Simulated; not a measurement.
# La2Ge2Sn2, r2SCAN: a self-consistent calculation at fixed positions

Program: an electronic-structure code (development build), plane waves with its own PAW datasets. The cell is disordered. It was generated, and needn't be a real material.

## Input

Lengths are in Å, energies in eV and positions fractional. Keys for the starting density, mixing and convergence are left out.

```yaml
crystal:
  lattice:
    - [6.056701, 0.056781, 0.137326]
    - [0.423999, 5.164033, 0.490909]
    - [-0.260378, 0.343827, 5.368907]
  atoms:
    - { symbol: La, position: [0.771107, 0.206704, 0.852036] }
    - { symbol: La, position: [0.262985, 0.620329, 0.684131] }
    - { symbol: Ge, position: [0.951728, 0.387037, 0.330151] }
    - { symbol: Ge, position: [0.274096, 0.067484, 0.969267] }
    - { symbol: Sn, position: [0.414235, 0.156432, 0.404773] }
    - { symbol: Sn, position: [0.816561, 0.871762, 0.400816] }
kpoints:
  mp_grid: { grid: [3, 4, 4], shift: [0.5, 0.5, 0.5] }
magnetization:
  spin_polarized: false
scf:
  occupations: { method: fermi_dirac, width: 0.0152 }
  lower_state_search: "off"
hamiltonian:
  pseudopotentials: { kind: paw }
  xc: r2scan
basis:
  ecutwfc: 500
```

## Result

- Free energy: -33213.5686 eV per cell, -5535.5948 eV per atom (its zero depends on the PAW datasets)
- Energy extrapolated to zero smearing: -33213.5662 eV per cell
- Valence electrons: 78
- k-points at the start of the run: 24
- Spin: not polarised

Electrons near each atom are the smooth valence density's integral over a sphere (radii in Å: La 1.40, Ge 1.40, Sn 1.40). The spheres may overlap, only waves up to 11 Å⁻¹ are summed, and the values aren't ionic charges.

| Atom | Electrons |
|---|---|
| La 1 | 8.28 |
| La 2 | 8.29 |
| Ge 3 | 12.91 |
| Ge 4 | 12.98 |
| Sn 5 | 12.44 |
| Sn 6 | 12.44 |

Long-wave Fourier components of the smooth valence density, as its integral over the cell times exp(-iG·r), in electrons:

| h k l | d, Å | Re | Im |
|---|---|---|---|
| 1 0 0 | 6.027 | 5.17 | -3.96 |
| 0 0 1 | 5.318 | -11.2 | -8.49 |
| 0 1 0 | 5.118 | 12.7 | -16.2 |
| 1 1 0 | 4.105 | -14.7 | -0.24 |
| 1 0 -1 | 4.069 | -10.7 | -2.82 |
| 0 1 1 | 4.015 | 1.54 | -5.43 |
| 1 0 1 | 3.911 | 5.89 | -16.7 |
| 1 -1 0 | 3.726 | -6.84 | -6.08 |
| 0 1 -1 | 3.429 | 10.9 | -4.34 |
| 1 1 1 | 3.416 | 5.50 | 2.04 |
| 1 -1 -1 | 3.272 | 1.90 | -5.25 |
| 1 1 -1 | 3.105 | 9.61 | -30.2 |
| 2 0 0 | 3.014 | -10.6 | 23.5 |
| 1 -1 1 | 2.870 | -1.72 | -7.46 |

This state isn't known to be the ground state.
